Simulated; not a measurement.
# Na2Sb2Mn2, r2SCAN: a self-consistent calculation at fixed positions

Program: an electronic-structure code (development build), plane waves with its own PAW datasets. The cell is a known structure type with other elements put in, at an estimated volume. It was generated, and needn't be a real material.

## Input

Lengths are in Å, energies in eV and positions fractional. Keys for the starting density, mixing and convergence are left out.

```yaml
crystal:
  lattice:
    - [4.366562, 0.0, 0.0]
    - [0.0, 4.366562, 0.0]
    - [0.0, 0.0, 7.660586]
  atoms:
    - { symbol: Na, position: [0.0, 0.5, 0.656] }
    - { symbol: Na, position: [0.5, 0.0, 0.344] }
    - { symbol: Sb, position: [0.0, 0.5, 0.196] }
    - { symbol: Sb, position: [0.5, 0.0, 0.804] }
    - { symbol: Mn, position: [0.0, 0.0, 0.0] }
    - { symbol: Mn, position: [0.5, 0.5, 0.0] }
kpoints:
  mp_grid: { grid: [4, 4, 3], shift: [0.5, 0.5, 0.5] }
magnetization:
  spin_polarized: false
scf:
  occupations: { method: fermi_dirac }
  lower_state_search: "off"
hamiltonian:
  pseudopotentials: { kind: paw }
  xc: r2scan
basis:
  ecutwfc: 500
```

## Result

- Free energy: -23781.9814 eV per cell, -3963.6636 eV per atom (its zero depends on the PAW datasets)
- Energy extrapolated to zero smearing: -23781.8473 eV per cell
- Valence electrons: 78
- k-points at the start of the run: 6
- Spin: not polarised

Electrons near each atom are the smooth valence density's integral over a sphere (radii in Å: Na 1.40, Sb 1.40, Mn 1.40). The spheres may overlap, only waves up to 11 Å⁻¹ are summed, and the values aren't ionic charges.

| Atom | Electrons |
|---|---|
| Na 1 | 8.22 |
| Na 2 | 8.22 |
| Sb 3 | 13.27 |
| Sb 4 | 13.27 |
| Mn 5 | 14.36 |
| Mn 6 | 14.36 |

Long-wave Fourier components of the smooth valence density, as its integral over the cell times exp(-iG·r), in electrons:

| h k l | d, Å | Re | Im |
|---|---|---|---|
| 0 0 1 | 7.661 | 28.0 | 0.00 |
| 0 0 2 | 3.830 | 1.43 | 0.00 |
| 0 1 1 | 3.794 | 0.00 | 7.93 |
| 0 1 -1 | 3.794 | 0.00 | -7.93 |
| 1 0 1 | 3.794 | 0.00 | -7.93 |
| 1 0 -1 | 3.794 | 0.00 | 7.93 |
| 1 1 0 | 3.088 | -10.5 | 0.00 |
| 1 -1 0 | 3.088 | -10.5 | 0.00 |
| 0 1 2 | 2.880 | 0.00 | 22.7 |
| 0 1 -2 | 2.880 | 0.00 | -22.7 |
| 1 0 2 | 2.880 | 0.00 | -22.7 |
| 1 0 -2 | 2.880 | 0.00 | 22.7 |
| 1 1 1 | 2.864 | 21.8 | 0.00 |
| 1 1 -1 | 2.864 | 21.8 | 0.00 |

This state isn't known to be the ground state.
